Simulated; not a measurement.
# NiO3La, LDA: a self-consistent calculation at fixed positions

Program: an electronic-structure code (development build), plane waves with its own PAW datasets. The cell is a known structure type with other elements put in, at an estimated volume. It was generated, and needn't be a real material.

## Input

Lengths are in Å, energies in eV and positions fractional. Keys for the starting density, mixing and convergence are left out.

```yaml
crystal:
  lattice:
    - [3.96902741, 0.0, 0.0]
    - [0.0, 3.96902741, 0.0]
    - [0.0, 0.0, 3.96902741]
  atoms:
    - { symbol: Ni, position: [0.0, 0.0, 0.0], spin: 3.0 }
    - { symbol: O, position: [0.5, 0.0, 0.0] }
    - { symbol: O, position: [0.0, 0.5, 0.0] }
    - { symbol: O, position: [0.0, 0.0, 0.5] }
    - { symbol: La, position: [0.5, 0.5, 0.5] }
kpoints:
  mp_grid: { grid: [5, 5, 5], shift: [0.0, 0.0, 0.0] }
magnetization:
  spin_polarized: true
scf:
  occupations: { method: fermi_dirac }
hamiltonian:
  pseudopotentials: { kind: paw }
  xc: lda
basis:
  ecutwfc: 420
```

## Result

- Free energy: -13518.2480 eV per cell, -2703.6496 eV per atom (its zero depends on the PAW datasets)
- Energy extrapolated to zero smearing: -13518.2260 eV per cell
- Valence electrons: 47
- k-points at the start of the run: 10
- Spin: collinear, with every site's spin moment under 0.01 μB

Electrons near each atom are the smooth valence density's integral over a sphere (radii in Å: Ni 1.38, O 0.95, La 1.40). The spheres may overlap, only waves up to 11 Å⁻¹ are summed, and the values aren't ionic charges.

| Atom | Electrons |
|---|---|
| Ni 1 | 18.16 |
| O 2 | 5.57 |
| O 3 | 5.57 |
| O 4 | 5.57 |
| La 5 | 8.01 |

Long-wave Fourier components of the smooth valence density, as its integral over the cell times exp(-iG·r), in electrons:

| h k l | d, Å | Re | Im |
|---|---|---|---|
| 0 0 1 | 3.969 | 14.3 | 0.00 |
| 0 1 0 | 3.969 | 14.3 | 0.00 |
| 1 0 0 | 3.969 | 14.3 | 0.00 |
| 0 1 1 | 2.807 | 12.3 | 0.00 |
| 0 1 -1 | 2.807 | 12.3 | 0.00 |
| 1 0 1 | 2.807 | 12.3 | 0.00 |
| 1 0 -1 | 2.807 | 12.3 | 0.00 |
| 1 1 0 | 2.807 | 12.3 | 0.00 |
| 1 -1 0 | 2.807 | 12.3 | 0.00 |
| 1 1 1 | 2.292 | -1.27 | 0.00 |
| 1 1 -1 | 2.292 | -1.27 | 0.00 |
| 1 -1 1 | 2.292 | -1.27 | 0.00 |
| 1 -1 -1 | 2.292 | -1.27 | 0.00 |
| 0 0 2 | 1.984 | 20.5 | 0.00 |

This state isn't known to be the ground state.
